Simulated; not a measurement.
# CdBr2, PBE: a self-consistent calculation at fixed positions

Program: an electronic-structure code (development build), plane waves with its own PAW datasets. The cell is a known structure type with other elements put in, then strained and with its atoms displaced. It was generated, and needn't be a real material.

## Input

Lengths are in Å, energies in eV and positions fractional. Keys for the starting density, mixing and convergence are left out.

```yaml
crystal:
  lattice:
    - [4.005056, 0.017618, -0.002582]
    - [-1.98727, 3.480496, -0.013009]
    - [-2.001345, 1.129332, 6.06501]
  atoms:
    - { symbol: Cd, position: [0.009148, 0.039181, 0.986527] }
    - { symbol: Br, position: [0.240133, 0.691316, 0.725992] }
    - { symbol: Br, position: [0.70571, 0.223585, 0.218661] }
kpoints:
  mp_grid: { grid: [5, 5, 3], shift: [0.0, 0.5, 0.0] }
magnetization:
  spin_polarized: false
scf:
  occupations: { method: fermi_dirac }
  lower_state_search: "off"
hamiltonian:
  pseudopotentials: { kind: paw }
  xc: pbe
basis:
  ecutwfc: 420
```

## Result

- Free energy: -13823.1590 eV per cell, -4607.7197 eV per atom (its zero depends on the PAW datasets)
- Energy extrapolated to zero smearing: -13823.1590 eV per cell
- Valence electrons: 34
- k-points at the start of the run: 38
- Spin: not polarised

Electrons near each atom are the smooth valence density's integral over a sphere (radii in Å: Cd 1.40, Br 1.40). The spheres may overlap, only waves up to 11 Å⁻¹ are summed, and the values aren't ionic charges.

| Atom | Electrons |
|---|---|
| Cd 1 | 18.69 |
| Br 2 | 6.10 |
| Br 3 | 6.13 |

Long-wave Fourier components of the smooth valence density, as its integral over the cell times exp(-iG·r), in electrons:

| h k l | d, Å | Re | Im |
|---|---|---|---|
| 0 0 1 | 6.068 | 17.9 | 1.59 |
| 0 1 0 | 3.432 | 13.4 | -3.72 |
| 1 0 0 | 3.421 | 13.7 | -0.96 |
| 1 -1 -1 | 3.398 | 15.6 | 1.15 |
| 1 0 -1 | 3.262 | 7.38 | -1.99 |
| 0 1 1 | 3.249 | 8.00 | -5.11 |
| 1 -1 0 | 3.238 | 7.48 | 3.28 |
| 0 0 2 | 3.034 | 7.91 | 0.30 |
| 0 1 -1 | 2.780 | 16.9 | -3.69 |
| 1 0 1 | 2.761 | 17.2 | 1.94 |
| 1 -1 -2 | 2.751 | 16.9 | -1.76 |
| 1 0 -2 | 2.525 | 11.7 | -2.69 |
| 1 -1 1 | 2.512 | 10.4 | 3.11 |
| 0 1 2 | 2.509 | 11.8 | -0.85 |

This state isn't known to be the ground state.
